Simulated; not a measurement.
# Nb4W10, a composed functional: a self-consistent calculation at fixed positions

Program: an electronic-structure code (development build), plane waves with its own PAW datasets. The cell is a known structure type with other elements put in, at an estimated volume. It was generated, and needn't be a real material.

## Input

Lengths are in Å, energies in eV and positions fractional. Keys for the starting density, mixing and convergence are left out.

```yaml
crystal:
  lattice:
    - [8.79946682, 0.0, 0.0]
    - [0.0, 8.79946682, 0.0]
    - [0.0, 0.0, 2.64239125]
  atoms:
    - { symbol: Nb, position: [0.3197, 0.8197, 0.5] }
    - { symbol: Nb, position: [0.1803, 0.3197, 0.5] }
    - { symbol: Nb, position: [0.6803, 0.1803, 0.5] }
    - { symbol: Nb, position: [0.8197, 0.6803, 0.5] }
    - { symbol: W, position: [0.29368, 0.5603, 0.0] }
    - { symbol: W, position: [0.4397, 0.29368, 0.0] }
    - { symbol: W, position: [0.70632, 0.4397, 0.0] }
    - { symbol: W, position: [0.5603, 0.70632, 0.0] }
    - { symbol: W, position: [0.79368, 0.9397, 0.0] }
    - { symbol: W, position: [0.9397, 0.20632, 0.0] }
    - { symbol: W, position: [0.20632, 0.0603, 0.0] }
    - { symbol: W, position: [0.0603, 0.79368, 0.0] }
    - { symbol: W, position: [0.5, 0.0, 0.0] }
    - { symbol: W, position: [0.0, 0.5, 0.0] }
kpoints:
  mp_grid: { grid: [2, 2, 7], shift: [0.0, 0.0, 0.0] }
magnetization:
  spin_polarized: false
scf:
  occupations: { method: methfessel_paxton, width: 0.0764 }
  lower_state_search: "off"
hamiltonian:
  pseudopotentials: { kind: paw }
  xc:
    exchange: { pbe: { weight: 1.0, kappa: 0.988, mu: 0.1671 } }
    correlation: lda
basis:
  ecutwfc: 420
```

## Result

- Free energy: -122204.6402 eV per cell, -8728.9029 eV per atom (its zero depends on the PAW datasets)
- Energy extrapolated to zero smearing: -122204.6401 eV per cell
- Valence electrons: 192
- k-points at the start of the run: 12
- Spin: not polarised

Electrons near each atom are the smooth valence density's integral over a sphere (radii in Å: Nb 1.40, W 1.40). The spheres may overlap, only waves up to 11 Å⁻¹ are summed, and the values aren't ionic charges.

| Atom | Electrons |
|---|---|
| Nb 1 | 12.46 |
| Nb 2 | 12.46 |
| Nb 3 | 12.46 |
| Nb 4 | 12.46 |
| W 5 | 13.06 |
| W 6 | 13.06 |
| W 7 | 13.06 |
| W 8 | 13.06 |
| W 9 | 13.06 |
| W 10 | 13.06 |
| W 11 | 13.06 |
| W 12 | 13.06 |
| W 13 | 13.27 |
| W 14 | 13.27 |

Long-wave Fourier components of the smooth valence density, as its integral over the cell times exp(-iG·r), in electrons:

| h k l | d, Å | Re | Im |
|---|---|---|---|
| 1 1 0 | 6.222 | -7.83 | 0.00 |
| 1 -1 0 | 6.222 | -7.83 | 0.00 |
| 0 2 0 | 4.400 | -9.13 | 0.00 |
| 2 0 0 | 4.400 | -9.13 | 0.00 |
| 1 2 0 | 3.935 | 6.79 | 0.00 |
| 1 -2 0 | 3.935 | -6.79 | 0.00 |
| 2 1 0 | 3.935 | -6.79 | 0.00 |
| 2 -1 0 | 3.935 | 6.79 | 0.00 |
| 2 2 0 | 3.111 | -11.1 | 0.00 |
| 2 -2 0 | 3.111 | -11.1 | 0.00 |
| 1 3 0 | 2.783 | -18.6 | 0.00 |
| 1 -3 0 | 2.783 | -18.6 | 0.00 |
| 3 1 0 | 2.783 | -18.6 | 0.00 |
| 3 -1 0 | 2.783 | -18.6 | 0.00 |

This state isn't known to be the ground state.
